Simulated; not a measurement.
# Rb2Li2Cr2O8, PBE: a self-consistent calculation at fixed positions

Program: an electronic-structure code (development build), plane waves with its own PAW datasets. The cell is disordered. It was generated, and needn't be a real material.

## Input

Lengths are in Å, energies in eV and positions fractional. Keys for the starting density, mixing and convergence are left out.

```yaml
crystal:
  lattice:
    - [6.120057, 0.724865, 0.606357]
    - [-1.392805, 5.311142, 4.527427]
    - [-0.781843, -1.590806, 6.237758]
  atoms:
    - { symbol: Rb, position: [0.510902, 0.240094, 0.365601] }
    - { symbol: Rb, position: [0.119746, 0.056293, 0.990936] }
    - { symbol: Li, position: [0.55065, 0.760783, 0.12289] }
    - { symbol: Li, position: [0.008272, 0.076945, 0.474015] }
    - { symbol: Cr, position: [0.838951, 0.71698, 0.832635] }
    - { symbol: Cr, position: [0.297819, 0.761541, 0.741832] }
    - { symbol: O, position: [0.866581, 0.614158, 0.321586] }
    - { symbol: O, position: [0.904424, 0.341046, 0.562884] }
    - { symbol: O, position: [0.612666, 0.106375, 0.857587] }
    - { symbol: O, position: [0.92544, 0.364924, 0.102392] }
    - { symbol: O, position: [0.189723, 0.453268, 0.493401] }
    - { symbol: O, position: [0.617002, 0.634209, 0.517395] }
    - { symbol: O, position: [0.778116, 0.390248, 0.820118] }
    - { symbol: O, position: [0.489692, 0.444645, 0.860322] }
kpoints:
  mp_grid: { grid: [3, 3, 3], shift: [0.0, 0.5, 0.5] }
magnetization:
  spin_polarized: false
scf:
  occupations: { method: fermi_dirac }
  lower_state_search: "off"
hamiltonian:
  pseudopotentials: { kind: paw }
  xc: pbe
basis:
  ecutwfc: 420
```

## Result

- Free energy: -18208.1705 eV per cell, -1300.5836 eV per atom (its zero depends on the PAW datasets)
- Energy extrapolated to zero smearing: -18207.8477 eV per cell
- Valence electrons: 100
- k-points at the start of the run: 14
- Spin: not polarised

Electrons near each atom are the smooth valence density's integral over a sphere (radii in Å: Rb 1.40, Li 1.40, Cr 1.40, O 0.95). The spheres may overlap, only waves up to 11 Å⁻¹ are summed, and the values aren't ionic charges.

| Atom | Electrons |
|---|---|
| Rb 1 | 7.47 |
| Rb 2 | 7.47 |
| Li 3 | 2.57 |
| Li 4 | 2.52 |
| Cr 5 | 12.63 |
| Cr 6 | 12.66 |
| O 7 | 5.22 |
| O 8 | 5.23 |
| O 9 | 5.29 |
| O 10 | 5.32 |
| O 11 | 5.23 |
| O 12 | 5.24 |
| O 13 | 5.17 |
| O 14 | 5.27 |

Long-wave Fourier components of the smooth valence density, as the integral over the cell of the density times exp(-iG·r), in electrons:

| h k l | d, Å | Re | Im |
|---|---|---|---|
| 0 1 0 | 6.345 | -17.4 | 4.53 |
| 1 0 0 | 6.182 | 3.48 | 12.0 |
| 0 0 1 | 5.779 | 2.44 | 23.8 |
| 0 1 1 | 5.757 | -5.45 | 0.93 |
| 1 -1 0 | 4.477 | -4.76 | -10.7 |
| 1 1 0 | 4.380 | 0.29 | -11.5 |
| 1 -1 -1 | 4.340 | 1.50 | -1.96 |
| 1 0 -1 | 4.304 | 2.65 | 8.02 |
| 1 0 1 | 4.144 | 2.25 | 1.05 |
| 1 1 1 | 4.097 | 3.25 | 9.69 |
| 0 1 -1 | 3.549 | 22.2 | 2.18 |
| 0 2 1 | 3.534 | -1.80 | -7.96 |
| 0 1 2 | 3.238 | -0.93 | -18.7 |
| 0 2 0 | 3.172 | -13.6 | -2.22 |

This state isn't known to be the ground state. Spin polarisation was switched off, and a magnetic state may lie much lower.
